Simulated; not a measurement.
# CrO2H, a composed functional: a self-consistent calculation at fixed positions

Program: an electronic-structure code (development build), plane waves with its own PAW datasets. The cell matches entry 9012133 of the Crystallography Open Database, at 1.025 times its volume per atom.

## Input

Lengths are in Å, energies in eV and positions fractional. Keys for the starting density, mixing and convergence are left out.

```yaml
crystal:
  lattice:
    - [1.50471019, 0.86874959, 4.53009007]
    - [-1.50471019, 0.86874959, 4.53009007]
    - [0.0, -1.7374891, 4.53009007]
  atoms:
    - { symbol: Cr, position: [0.0, 0.0, 0.0] }
    - { symbol: O, position: [0.6, 0.6, 0.6] }
    - { symbol: O, position: [0.4091, 0.4091, 0.4091] }
    - { symbol: H, position: [0.4868, 0.4868, 0.4868] }
kpoints:
  mp_grid: { grid: [7, 7, 7], shift: [0.5, 0.5, 0.5] }
magnetization:
  spin_polarized: false
scf:
  occupations: { method: fermi_dirac, width: 0.1142 }
  lower_state_search: "off"
hamiltonian:
  pseudopotentials: { kind: paw }
  xc: { exchange: { rpw86: 0.29, slater: 0.71 }, correlation: pbesol }
basis:
  ecutwfc: 420
```

## Result

- Free energy: -4460.0499 eV per cell, -1115.0125 eV per atom (its zero depends on the PAW datasets)
- Energy extrapolated to zero smearing: -4459.9444 eV per cell
- Valence electrons: 27
- k-points at the start of the run: 44
- Spin: not polarised

Electrons near each atom are the smooth valence density's integral over a sphere (radii in Å: Cr 1.40, O 0.95, H 0.66). The spheres may overlap, only waves up to 11 Å⁻¹ are summed, and the values aren't ionic charges.

| Atom | Electrons |
|---|---|
| Cr 1 | 14.18 |
| O 2 | 5.69 |
| O 3 | 5.82 |
| H 4 | 0.86 |

Long-wave Fourier components of the smooth valence density, as the integral over the cell of the density times exp(-iG·r), in electrons:

| h k l | d, Å | Re | Im |
|---|---|---|---|
| 1 1 1 | 4.530 | 13.0 | -0.36 |
| 0 1 0 | 2.560 | 1.40 | 0.16 |
| 1 0 0 | 2.560 | 1.40 | 0.16 |
| 0 0 1 | 2.560 | 1.40 | 0.16 |
| 0 1 1 | 2.433 | 11.1 | -0.08 |
| 1 0 1 | 2.433 | 11.1 | -0.08 |
| 1 1 0 | 2.433 | 11.1 | -0.08 |
| 2 2 2 | 2.265 | 1.54 | 1.23 |
| 1 2 1 | 2.068 | 2.57 | 0.67 |
| 2 1 1 | 2.068 | 2.57 | 0.67 |
| 1 1 2 | 2.068 | 2.57 | 0.67 |
| 1 2 2 | 1.881 | 11.2 | -0.92 |
| 2 1 2 | 1.881 | 11.2 | -0.92 |
| 2 2 1 | 1.881 | 11.2 | -0.92 |

This state isn't known to be the ground state. Spin polarisation was switched off, and a magnetic state may lie much lower.
